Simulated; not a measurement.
# Pd, PBE: a self-consistent calculation at fixed positions

Program: an electronic-structure code (development build), plane waves with its own PAW datasets. The cell is a known structure type with other elements put in, at an estimated volume. It was generated, and needn't be a real material.

## Input

Lengths are in Å, energies in eV and positions fractional. Keys for the starting density, mixing and convergence are left out.

```yaml
crystal:
  lattice:
    - [0.0, 1.907877, 1.907877]
    - [1.907877, 0.0, 1.907877]
    - [1.907877, 1.907877, 0.0]
  atoms:
    - { symbol: Pd, position: [0.0, 0.0, 0.0] }
kpoints:
  mp_grid: { grid: [8, 8, 8], shift: [0.0, 0.0, 0.0] }
magnetization:
  spin_polarized: false
scf:
  occupations: { method: fermi_dirac }
  lower_state_search: "off"
hamiltonian:
  pseudopotentials: { kind: paw }
  xc: pbe
basis:
  ecutwfc: 420
```

## Result

- Free energy: -6972.7680 eV per cell, -6972.7680 eV per atom (its zero depends on the PAW datasets)
- Energy extrapolated to zero smearing: -6972.7383 eV per cell
- Valence electrons: 18
- k-points at the start of the run: 29
- Spin: not polarised

Electrons near each atom are the smooth valence density's integral over a sphere (radii in Å: Pd 1.40). The spheres may overlap, only waves up to 11 Å⁻¹ are summed, and the values aren't ionic charges.

| Atom | Electrons |
|---|---|
| Pd 1 | 17.49 |

Long-wave Fourier components of the smooth valence density, as its integral over the cell times exp(-iG·r), in electrons:

| h k l | d, Å | Re | Im |
|---|---|---|---|
| 0 1 0 | 2.203 | 8.46 | 0.00 |
| 1 0 0 | 2.203 | 8.46 | 0.00 |
| 0 0 1 | 2.203 | 8.46 | 0.00 |
| 1 1 1 | 2.203 | 8.46 | 0.00 |
| 1 1 0 | 1.908 | 6.87 | 0.00 |
| 0 1 1 | 1.908 | 6.87 | 0.00 |
| 1 0 1 | 1.908 | 6.87 | 0.00 |
| 1 -1 0 | 1.349 | 3.14 | 0.00 |
| 1 2 1 | 1.349 | 3.14 | 0.00 |
| 2 1 1 | 1.349 | 3.14 | 0.00 |
| 0 1 -1 | 1.349 | 3.14 | 0.00 |
| 1 0 -1 | 1.349 | 3.14 | 0.00 |
| 1 1 2 | 1.349 | 3.14 | 0.00 |
| 0 2 1 | 1.151 | 1.70 | 0.00 |

This state isn't known to be the ground state.
